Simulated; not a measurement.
# Ce2H2Ge2O2, r2SCAN: a self-consistent calculation at fixed positions

Program: an electronic-structure code (development build), plane waves with its own PAW datasets. The cell is a known structure type with other elements put in, at an estimated volume. It was generated, and needn't be a real material.

## Input

Lengths are in Å, energies in eV and positions fractional. Keys for the starting density, mixing and convergence are left out.

```yaml
crystal:
  lattice:
    - [3.937143, 0.0, 0.0]
    - [0.0, 3.937143, 0.0]
    - [0.0, 0.0, 7.538069]
  atoms:
    - { symbol: Ce, position: [0.25, 0.25, 0.6709] }
    - { symbol: Ce, position: [0.75, 0.75, 0.3291] }
    - { symbol: H, position: [0.25, 0.75, 0.5] }
    - { symbol: H, position: [0.75, 0.25, 0.5] }
    - { symbol: Ge, position: [0.25, 0.25, 0.1643] }
    - { symbol: Ge, position: [0.75, 0.75, 0.8357] }
    - { symbol: O, position: [0.75, 0.25, 0.0] }
    - { symbol: O, position: [0.25, 0.75, 0.0] }
kpoints:
  mp_grid: { grid: [5, 5, 3], shift: [0.0, 0.0, 0.0] }
magnetization:
  spin_polarized: false
scf:
  occupations: { method: fermi_dirac }
  lower_state_search: standard
hamiltonian:
  pseudopotentials: { kind: paw }
  xc: r2scan
basis:
  ecutwfc: 500
```

## Result

- Free energy: -22953.4884 eV per cell, -2869.1860 eV per atom (its zero depends on the PAW datasets)
- Energy extrapolated to zero smearing: -22953.2625 eV per cell
- Valence electrons: 66
- k-points at the start of the run: 12
- Spin: not polarised

Electrons near each atom are the smooth valence density's integral over a sphere (radii in Å: Ce 1.40, H 0.66, Ge 1.40, O 0.95). The spheres may overlap, only waves up to 11 Å⁻¹ are summed, and the values aren't ionic charges.

| Atom | Electrons |
|---|---|
| Ce 1 | 9.38 |
| Ce 2 | 9.38 |
| H 3 | 0.69 |
| H 4 | 0.69 |
| Ge 5 | 12.79 |
| Ge 6 | 12.79 |
| O 7 | 5.50 |
| O 8 | 5.50 |

Long-wave Fourier components of the smooth valence density, as its integral over the cell times exp(-iG·r), in electrons:

| h k l | d, Å | Re | Im |
|---|---|---|---|
| 0 0 1 | 7.538 | 13.3 | 0.00 |
| 0 0 2 | 3.769 | -5.78 | 0.00 |
| 0 1 1 | 3.490 | -7.96 | 0.00 |
| 0 1 -1 | 3.490 | 7.96 | 0.00 |
| 1 0 1 | 3.490 | -7.96 | 0.00 |
| 1 0 -1 | 3.490 | 7.96 | 0.00 |
| 1 1 0 | 2.784 | -16.3 | 0.00 |
| 1 -1 0 | 2.784 | 16.3 | 0.00 |
| 0 1 2 | 2.723 | -22.3 | 0.00 |
| 0 1 -2 | 2.723 | 22.3 | 0.00 |
| 1 0 2 | 2.723 | -22.3 | 0.00 |
| 1 0 -2 | 2.723 | 22.3 | 0.00 |
| 1 1 1 | 2.612 | 1.05 | 0.00 |
| 1 1 -1 | 2.612 | 1.05 | 0.00 |

This state isn't known to be the ground state.
